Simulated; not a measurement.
# SeSF2Tb2, r2SCAN +U: a self-consistent calculation at fixed positions

Program: an electronic-structure code (development build), plane waves with its own PAW datasets. The cell is a crystal's, with a point defect. It was generated, and needn't be a real material.

## Input

Lengths are in Å, energies in eV and positions fractional. Keys for the starting density, mixing and convergence are left out.

```yaml
crystal:
  lattice:
    - [3.826572, -0.006594, 0.012348]
    - [-0.006594, 3.81535, 0.017743]
    - [0.022163, 0.031846, 6.965391]
  atoms:
    - { symbol: Se, position: [0.263832, 0.233107, 0.645056] }
    - { symbol: S, position: [0.754856, 0.747087, 0.360979] }
    - { symbol: F, position: [0.735967, 0.295128, 0.007006] }
    - { symbol: F, position: [0.237504, 0.749413, 0.009713] }
    - { symbol: Tb, position: [0.268046, 0.237154, 0.23802], spin: 6.0 }
    - { symbol: Tb, position: [0.749222, 0.736385, 0.776935], spin: 6.0 }
kpoints:
  mp_grid: { grid: [5, 5, 3], shift: [0.5, 0.5, 0.5] }
magnetization:
  spin_polarized: true
scf:
  occupations: { method: fermi_dirac }
hamiltonian:
  pseudopotentials: { kind: paw }
  xc: r2scan
  hubbard:
    projectors: all-electron-ortho-atomic
    sites: [{ species: Tb, l: f, u_eff: 5.04 }]
basis:
  ecutwfc: 500
```

## Result

- Free energy: -27930.2830 eV per cell, -4655.0472 eV per atom (its zero depends on the PAW datasets)
- Energy extrapolated to zero smearing: -27930.2830 eV per cell
- Valence electrons: 74
- k-points at the start of the run: 38
- Spin: collinear
- Total spin moment of the cell: about 12.0 μB

Electrons near each atom are the smooth valence density's integral over a sphere (radii in Å: Se 1.40, S 1.32, F 0.96, Tb 1.40). The spheres may overlap, only waves up to 11 Å⁻¹ are summed, and the values aren't ionic charges. The spin moments are the program's own, from other spheres that don't overlap.

| Atom | Electrons | Spin moment, μB |
|---|---|---|
| Se 1 | 15.34 | -0.05 |
| S 2 | 5.48 | -0.06 |
| F 3 | 6.76 | -0.01 |
| F 4 | 6.76 | -0.01 |
| Tb 5 | 16.59 | 5.96 |
| Tb 6 | 16.62 | 5.94 |

Long-wave Fourier components of the smooth valence density, as its integral over the cell times exp(-iG·r), in electrons:

| h k l | d, Å | Re | Im |
|---|---|---|---|
| 0 0 1 | 6.965 | 5.00 | 6.81 |
| 1 0 0 | 3.826 | -2.63 | -8.68 |
| 0 1 0 | 3.815 | -0.53 | -8.49 |
| 0 0 2 | 3.482 | -16.5 | -7.21 |
| 1 0 1 | 3.363 | -12.5 | 6.73 |
| 0 1 1 | 3.359 | -15.2 | 5.54 |
| 1 0 -1 | 3.345 | 13.2 | 5.82 |
| 0 1 -1 | 3.333 | 10.1 | 7.40 |
| 1 -1 0 | 2.707 | 23.1 | -7.23 |
| 1 1 0 | 2.697 | -23.1 | -1.36 |
| 0 1 2 | 2.584 | -17.8 | 1.39 |
| 1 0 2 | 2.584 | -15.1 | 3.53 |
| 1 0 -2 | 2.567 | 17.7 | 1.45 |
| 0 1 -2 | 2.560 | 14.2 | 4.03 |

This state isn't known to be the ground state. An open f shell has many self-consistent states, and a run often ends in a higher one.
